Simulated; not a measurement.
# N16Zn8Ge8Ga, a composed functional: a self-consistent calculation at fixed positions

Program: an electronic-structure code (development build), plane waves with its own PAW datasets. The cell is a crystal's, with a point defect. It was generated, and needn't be a real material.

## Input

Lengths are in Å, energies in eV and positions fractional. Keys for the starting density, mixing and convergence are left out.

```yaml
crystal:
  lattice:
    - [5.702566, 0.005863, -0.017818]
    - [0.006924, 6.797261, -0.014476]
    - [-0.033937, -0.023347, 10.948363]
  atoms:
    - { symbol: "N", position: [0.068523, 0.114955, 0.178114] }
    - { symbol: "N", position: [0.069743, 0.119833, 0.687319] }
    - { symbol: "N", position: [0.928695, 0.894067, 0.425504] }
    - { symbol: "N", position: [0.927551, 0.888017, 0.935498] }
    - { symbol: "N", position: [0.424514, 0.612726, 0.433999] }
    - { symbol: "N", position: [0.416023, 0.614674, 0.936875] }
    - { symbol: "N", position: [0.569775, 0.387014, 0.185189] }
    - { symbol: "N", position: [0.578009, 0.392553, 0.684048] }
    - { symbol: Zn, position: [0.072454, 0.630399, 0.995903] }
    - { symbol: Zn, position: [0.079594, 0.627593, 0.498248] }
    - { symbol: Zn, position: [0.910301, 0.383011, 0.250351] }
    - { symbol: Zn, position: [0.903208, 0.383442, 0.747054] }
    - { symbol: Zn, position: [0.416188, 0.122279, 0.250519] }
    - { symbol: Zn, position: [0.407869, 0.120182, 0.751528] }
    - { symbol: Zn, position: [0.591075, 0.873506, 0.00234] }
    - { symbol: Zn, position: [0.585776, 0.87293, 0.496904] }
    - { symbol: Ge, position: [0.080223, 0.130686, 0.993956] }
    - { symbol: Ge, position: [0.084113, 0.130735, 0.499726] }
    - { symbol: Ge, position: [0.919648, 0.865089, 0.247153] }
    - { symbol: Ge, position: [0.915457, 0.879417, 0.747966] }
    - { symbol: Ge, position: [0.422994, 0.624626, 0.25416] }
    - { symbol: Ge, position: [0.42356, 0.620458, 0.745491] }
    - { symbol: Ge, position: [0.597489, 0.370069, 0.997068] }
    - { symbol: Ge, position: [0.593314, 0.363832, 0.502668] }
    - { symbol: "N", position: [0.079598, 0.64478, 0.187462] }
    - { symbol: "N", position: [0.094646, 0.640682, 0.693929] }
    - { symbol: "N", position: [0.905447, 0.352632, 0.437847] }
    - { symbol: "N", position: [0.915468, 0.357995, 0.948149] }
    - { symbol: "N", position: [0.419031, 0.150558, 0.443664] }
    - { symbol: "N", position: [0.407419, 0.1405, 0.944963] }
    - { symbol: "N", position: [0.599958, 0.864078, 0.189979] }
    - { symbol: "N", position: [0.582616, 0.853712, 0.695866] }
    - { symbol: Ga, position: [0.281957, 0.875009, 0.88851] }
kpoints:
  mp_grid: { grid: [3, 3, 2], shift: [0.0, 0.5, 0.5] }
magnetization:
  spin_polarized: false
scf:
  occupations: { method: cold, width: 0.1074 }
  lower_state_search: "off"
hamiltonian:
  pseudopotentials: { kind: paw }
  xc: { exchange: { slater: 0.11, pbe: 0.89 }, correlation: pbesol }
total_charge: -1
basis:
  ecutwfc: 420
```

## Result

- Free energy: -70702.3629 eV per cell, -2142.4958 eV per atom (its zero depends on the PAW datasets)
- Energy extrapolated to zero smearing: -70702.3640 eV per cell
- Valence electrons: 302
- k-points at the start of the run: 9
- Spin: not polarised

Electrons near each atom are the smooth valence density's integral over a sphere (radii in Å: N 1.02, Zn 1.40, Ge 1.40, Ga 1.40). The spheres may overlap, only waves up to 11 Å⁻¹ are summed, and the values aren't ionic charges.

| Atom | Electrons |
|---|---|
| N 1 | 4.79 |
| N 2 | 4.83 |
| N 3 | 4.84 |
| N 4 | 4.94 |
| N 5 | 4.82 |
| N 6 | 4.88 |
| N 7 | 4.83 |
| N 8 | 4.90 |
| Zn 9 | 11.68 |
| Zn 10 | 11.35 |
| Zn 11 | 11.47 |
| Zn 12 | 11.53 |
| Zn 13 | 11.38 |
| Zn 14 | 11.55 |
| Zn 15 | 11.77 |
| Zn 16 | 11.35 |
| Ge 17 | 13.75 |
| Ge 18 | 13.34 |
| Ge 19 | 13.65 |
| Ge 20 | 13.43 |
| Ge 21 | 13.30 |
| Ge 22 | 13.67 |
| Ge 23 | 13.42 |
| Ge 24 | 13.57 |
| N 25 | 4.87 |
| N 26 | 4.84 |
| N 27 | 4.89 |
| N 28 | 4.95 |
| N 29 | 4.88 |
| N 30 | 4.94 |
| N 31 | 4.86 |
| N 32 | 4.87 |
| Ga 33 | 13.23 |

Long-wave Fourier components of the smooth valence density, as its integral over the cell times exp(-iG·r), in electrons:

| h k l | d, Å | Re | Im |
|---|---|---|---|
| 0 0 1 | 10.948 | 9.57 | 8.31 |
| 0 1 0 | 6.797 | 7.81 | 8.18 |
| 0 1 -1 | 5.786 | 11.2 | 1.61 |
| 0 1 1 | 5.764 | 3.15 | 12.0 |
| 1 0 0 | 5.702 | -0.81 | -6.63 |
| 0 0 2 | 5.474 | 1.88 | 11.9 |
| 1 0 -1 | 5.071 | -7.89 | -5.92 |
| 1 0 1 | 5.045 | 8.45 | -9.02 |
| 1 1 0 | 4.373 | 17.0 | -10.6 |
| 1 -1 0 | 4.364 | 1.69 | -9.07 |
| 0 1 -2 | 4.272 | 8.14 | -21.7 |
| 0 1 2 | 4.255 | -3.20 | -5.71 |
| 1 1 -1 | 4.072 | -4.39 | -12.1 |
| 1 -1 -1 | 4.057 | -9.31 | -0.44 |

This state isn't known to be the ground state.
